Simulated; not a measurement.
# O6HfCs2, r2SCAN: a self-consistent calculation at fixed positions

Program: an electronic-structure code (development build), plane waves with its own PAW datasets. The cell is a known structure type with other elements put in, at an estimated volume, with no exact symmetry. It was generated, and needn't be a real material.

## Input

Lengths are in Å, energies in eV and positions fractional. Keys for the starting density, mixing and convergence are left out.

```yaml
crystal:
  lattice:
    - [0.02847048, 4.31237453, 4.33597004]
    - [4.34682672, 0.00961939, 4.35482112]
    - [4.33061538, 4.31501428, 0.02583073]
  atoms:
    - { symbol: O, position: [0.785052, 0.23034, 0.224185] }
    - { symbol: O, position: [0.226849, 0.750987, 0.247332] }
    - { symbol: O, position: [0.241784, 0.761331, 0.752593] }
    - { symbol: O, position: [0.764161, 0.268952, 0.731914] }
    - { symbol: O, position: [0.250298, 0.248492, 0.747308] }
    - { symbol: O, position: [0.759027, 0.757453, 0.239973] }
    - { symbol: Hf, position: [0.979386, 0.010242, 0.009747] }
    - { symbol: Cs, position: [0.269156, 0.245898, 0.250402] }
    - { symbol: Cs, position: [0.747014, 0.753842, 0.745576] }
kpoints:
  mp_grid: { grid: [4, 4, 4], shift: [0.0, 0.5, 0.5] }
magnetization:
  spin_polarized: false
scf:
  occupations: { method: fermi_dirac }
  lower_state_search: "off"
hamiltonian:
  pseudopotentials: { kind: paw }
  xc: r2scan
basis:
  ecutwfc: 500
```

## Result

- Free energy: -30506.4439 eV per cell, -3389.6049 eV per atom (its zero depends on the PAW datasets)
- Energy extrapolated to zero smearing: -30506.1236 eV per cell
- Valence electrons: 80
- k-points at the start of the run: 32
- Spin: not polarised

Electrons near each atom are the smooth valence density's integral over a sphere (radii in Å: O 0.95, Hf 1.40, Cs 1.40). The spheres may overlap, only waves up to 11 Å⁻¹ are summed, and the values aren't ionic charges.

| Atom | Electrons |
|---|---|
| O 1 | 5.55 |
| O 2 | 5.40 |
| O 3 | 5.35 |
| O 4 | 5.38 |
| O 5 | 5.34 |
| O 6 | 5.43 |
| Hf 7 | 24.55 |
| Cs 8 | 6.71 |
| Cs 9 | 6.71 |

Long-wave Fourier components of the smooth valence density, as its integral over the cell times exp(-iG·r), in electrons:

| h k l | d, Å | Re | Im |
|---|---|---|---|
| 1 1 1 | 5.015 | 24.7 | 0.08 |
| 0 1 0 | 5.000 | 22.7 | -1.36 |
| 0 0 1 | 4.975 | 22.1 | -1.36 |
| 1 0 0 | 4.971 | 23.7 | 2.83 |
| 1 1 0 | 4.332 | 20.9 | 1.40 |
| 0 1 1 | 4.324 | 21.1 | -3.52 |
| 1 0 1 | 4.309 | 21.1 | 0.81 |
| 1 2 1 | 3.076 | 14.9 | -1.71 |
| 2 1 1 | 3.058 | 15.0 | 1.00 |
| 1 1 2 | 3.057 | 15.0 | -2.51 |
| 0 1 -1 | 3.053 | 15.0 | 1.11 |
| 1 -1 0 | 3.048 | 14.8 | 3.14 |
| 1 0 -1 | 3.045 | 14.7 | 4.60 |
| 2 2 1 | 2.620 | 17.0 | 1.06 |

This state isn't known to be the ground state.
